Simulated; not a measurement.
# Co6MgC4, r2SCAN: a self-consistent calculation at fixed positions

Program: an electronic-structure code (development build), plane waves with its own PAW datasets. The cell is a known structure type with other elements put in, at an estimated volume. It was generated, and needn't be a real material.

## Input

Lengths are in Å, energies in eV and positions fractional. Keys for the starting density, mixing and convergence are left out.

```yaml
crystal:
  lattice:
    - [2.98068, 5.162688, 0.0]
    - [-2.98068, 5.162688, 0.0]
    - [0.0, 0.0, 3.048782]
  atoms:
    - { symbol: Co, position: [0.5355, 0.929, 0.0] }
    - { symbol: Co, position: [0.929, 0.5355, 0.0] }
    - { symbol: Co, position: [0.5355, 0.5355, 0.0] }
    - { symbol: Co, position: [0.1996, 0.6008, 0.5] }
    - { symbol: Co, position: [0.6008, 0.1996, 0.5] }
    - { symbol: Co, position: [0.1996, 0.1996, 0.5] }
    - { symbol: Mg, position: [0.0, 0.0, 0.0] }
    - { symbol: C, position: [0.8151, 0.3698, 0.5] }
    - { symbol: C, position: [0.3698, 0.8151, 0.5] }
    - { symbol: C, position: [0.8151, 0.8151, 0.5] }
    - { symbol: C, position: [0.3333, 0.3334, 0.0] }
kpoints:
  mp_grid: { grid: [4, 4, 6], shift: [0.0, 0.0, 0.5] }
magnetization:
  spin_polarized: false
scf:
  occupations: { method: cold, width: 0.0399 }
  lower_state_search: "off"
hamiltonian:
  pseudopotentials: { kind: paw }
  xc: r2scan
basis:
  ecutwfc: 500
```

## Result

- Free energy: -33717.9285 eV per cell, -3065.2662 eV per atom (its zero depends on the PAW datasets)
- Energy extrapolated to zero smearing: -33717.9286 eV per cell
- Valence electrons: 128
- k-points at the start of the run: 21
- Spin: not polarised

Electrons near each atom are the smooth valence density's integral over a sphere (radii in Å: Co 1.39, Mg 1.40, C 1.06). The spheres may overlap, only waves up to 11 Å⁻¹ are summed, and the values aren't ionic charges.

| Atom | Electrons |
|---|---|
| Co 1 | 17.63 |
| Co 2 | 17.63 |
| Co 3 | 17.63 |
| Co 4 | 17.81 |
| Co 5 | 17.81 |
| Co 6 | 17.81 |
| Mg 7 | 9.43 |
| C 8 | 3.80 |
| C 9 | 3.80 |
| C 10 | 3.80 |
| C 11 | 3.95 |

Long-wave Fourier components of the smooth valence density, as its integral over the cell times exp(-iG·r), in electrons:

| h k l | d, Å | Re | Im |
|---|---|---|---|
| 0 1 0 | 5.163 | -11.3 | -5.78 |
| 1 0 0 | 5.163 | -11.3 | -5.78 |
| 1 1 0 | 5.163 | -11.3 | 5.78 |
| 0 0 1 | 3.049 | 2.34 | 0.00 |
| 1 -1 0 | 2.981 | -7.71 | 0.00 |
| 1 2 0 | 2.981 | -7.71 | 0.00 |
| 2 1 0 | 2.981 | -7.71 | 0.00 |
| 0 1 1 | 2.625 | -4.72 | 21.7 |
| 0 1 -1 | 2.625 | -4.72 | 21.7 |
| 1 0 1 | 2.625 | -4.72 | 21.7 |
| 1 0 -1 | 2.625 | -4.72 | 21.7 |
| 1 1 1 | 2.625 | -4.72 | -21.7 |
| 1 1 -1 | 2.625 | -4.72 | -21.7 |
| 0 2 0 | 2.581 | 15.8 | -19.5 |

This state isn't known to be the ground state.
